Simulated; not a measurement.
# Cu2Yb2Ge2, PBE: a self-consistent calculation at fixed positions

Program: an electronic-structure code (development build), plane waves with its own PAW datasets. The cell matches entry 1535248 of the Crystallography Open Database, at 0.995 times its volume per atom.

## Input

Lengths are in Å, energies in eV and positions fractional. Keys for the starting density, mixing and convergence are left out.

```yaml
crystal:
  lattice:
    - [2.10359, 3.643521, 0.0]
    - [-2.10359, 3.643521, 0.0]
    - [0.0, 0.0, 7.028277]
  atoms:
    - { symbol: Cu, position: [0.3333, 0.3334, 0.7119] }
    - { symbol: Cu, position: [0.6666, 0.6667, 0.2119] }
    - { symbol: Yb, position: [0.0, 0.0, 0.0] }
    - { symbol: Yb, position: [0.0, 0.0, 0.5] }
    - { symbol: Ge, position: [0.3333, 0.3334, 0.2752] }
    - { symbol: Ge, position: [0.6666, 0.6667, 0.7752] }
kpoints:
  mp_grid: { grid: [5, 5, 3], shift: [0.0, 0.0, 0.0] }
magnetization:
  spin_polarized: false
scf:
  occupations: { method: fermi_dirac }
  lower_state_search: "off"
hamiltonian:
  pseudopotentials: { kind: paw }
  xc: pbe
basis:
  ecutwfc: 420
```

## Result

- Free energy: -49433.3934 eV per cell, -8238.8989 eV per atom (its zero depends on the PAW datasets)
- Energy extrapolated to zero smearing: -49433.2382 eV per cell
- Valence electrons: 114
- k-points at the start of the run: 24
- Spin: not polarised

Electrons near each atom are the smooth valence density's integral over a sphere (radii in Å: Cu 1.40, Yb 1.40, Ge 1.40). The spheres may overlap, only waves up to 11 Å⁻¹ are summed, and the values aren't ionic charges.

| Atom | Electrons |
|---|---|
| Cu 1 | 18.75 |
| Cu 2 | 18.75 |
| Yb 3 | 22.14 |
| Yb 4 | 22.14 |
| Ge 5 | 13.20 |
| Ge 6 | 13.20 |

Long-wave Fourier components of the smooth valence density, as its integral over the cell times exp(-iG·r), in electrons:

| h k l | d, Å | Re | Im |
|---|---|---|---|
| 0 1 0 | 3.643 | 9.86 | 0.01 |
| 1 0 0 | 3.643 | 9.86 | -0.01 |
| 1 1 0 | 3.643 | 9.88 | 0.00 |
| 0 0 2 | 3.514 | -11.9 | -7.73 |
| 0 1 1 | 3.235 | 8.01 | 8.98 |
| 0 1 -1 | 3.235 | -8.00 | 8.98 |
| 1 0 1 | 3.235 | 8.00 | 8.98 |
| 1 0 -1 | 3.235 | -8.01 | 8.98 |
| 1 1 1 | 3.235 | -8.01 | -8.98 |
| 1 1 -1 | 3.235 | 8.01 | -8.98 |
| 0 1 2 | 2.529 | 49.4 | 3.40 |
| 0 1 -2 | 2.529 | 49.4 | -3.42 |
| 1 0 2 | 2.529 | 49.4 | 3.42 |
| 1 0 -2 | 2.529 | 49.4 | -3.40 |

This state isn't known to be the ground state.
